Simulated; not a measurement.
# La2Si3Al2, PBE: a self-consistent calculation at fixed positions

Program: an electronic-structure code (development build), plane waves with its own PAW datasets. The cell is a crystal's, with a point defect. It was generated, and needn't be a real material.

## Input

Lengths are in Å, energies in eV and positions fractional. Keys for the starting density, mixing and convergence are left out.

```yaml
crystal:
  lattice:
    - [2.016779, 3.636737, -0.074548]
    - [-2.061356, 3.662474, -0.042812]
    - [-0.086502, -0.184686, 10.820775]
  atoms:
    - { symbol: La, position: [0.017719, 0.985362, 0.187242] }
    - { symbol: La, position: [0.895385, 0.116526, 0.80436] }
    - { symbol: Si, position: [0.656012, 0.637305, 0.003156] }
    - { symbol: Si, position: [0.305861, 0.336929, 0.35338] }
    - { symbol: Si, position: [0.567745, 0.670482, 0.633125] }
    - { symbol: Al, position: [0.246914, 0.315372, 0.566393] }
    - { symbol: Al, position: [0.692558, 0.641304, 0.419545] }
kpoints:
  mp_grid: { grid: [5, 5, 2], shift: [0.5, 0.5, 0.0] }
magnetization:
  spin_polarized: false
scf:
  occupations: { method: fermi_dirac }
  lower_state_search: "off"
hamiltonian:
  pseudopotentials: { kind: paw }
  xc: pbe
basis:
  ecutwfc: 420
```

## Result

- Free energy: -15483.8237 eV per cell, -2211.9748 eV per atom (its zero depends on the PAW datasets)
- Energy extrapolated to zero smearing: -15483.7581 eV per cell
- Valence electrons: 40
- k-points at the start of the run: 26
- Spin: not polarised

Electrons near each atom are the smooth valence density's integral over a sphere (radii in Å: La 1.40, Si 1.40, Al 1.40). The spheres may overlap, only waves up to 11 Å⁻¹ are summed, and the values aren't ionic charges.

| Atom | Electrons |
|---|---|
| La 1 | 8.26 |
| La 2 | 8.29 |
| Si 3 | 3.11 |
| Si 4 | 3.68 |
| Si 5 | 3.66 |
| Al 6 | 2.42 |
| Al 7 | 2.43 |

Long-wave Fourier components of the smooth valence density, as its integral over the cell times exp(-iG·r), in electrons:

| h k l | d, Å | Re | Im |
|---|---|---|---|
| 0 0 1 | 10.815 | 1.49 | -0.30 |
| 0 0 2 | 5.408 | -7.45 | -0.64 |
| 1 1 0 | 3.648 | 7.84 | -3.16 |
| 0 0 3 | 3.605 | -4.88 | -0.47 |
| 0 1 0 | 3.579 | 5.26 | -1.83 |
| 1 0 0 | 3.540 | 5.91 | 3.07 |
| 1 1 -1 | 3.492 | 2.86 | -1.98 |
| 1 1 1 | 3.422 | 6.66 | -0.09 |
| 0 1 -1 | 3.400 | 1.75 | 1.07 |
| 0 1 1 | 3.396 | 5.80 | -0.63 |
| 1 0 -1 | 3.395 | 8.05 | 3.90 |
| 1 0 1 | 3.335 | -0.54 | 1.23 |
| 1 1 -2 | 3.072 | -5.32 | -0.01 |
| 1 0 -2 | 3.004 | -4.64 | -0.38 |

This state isn't known to be the ground state.
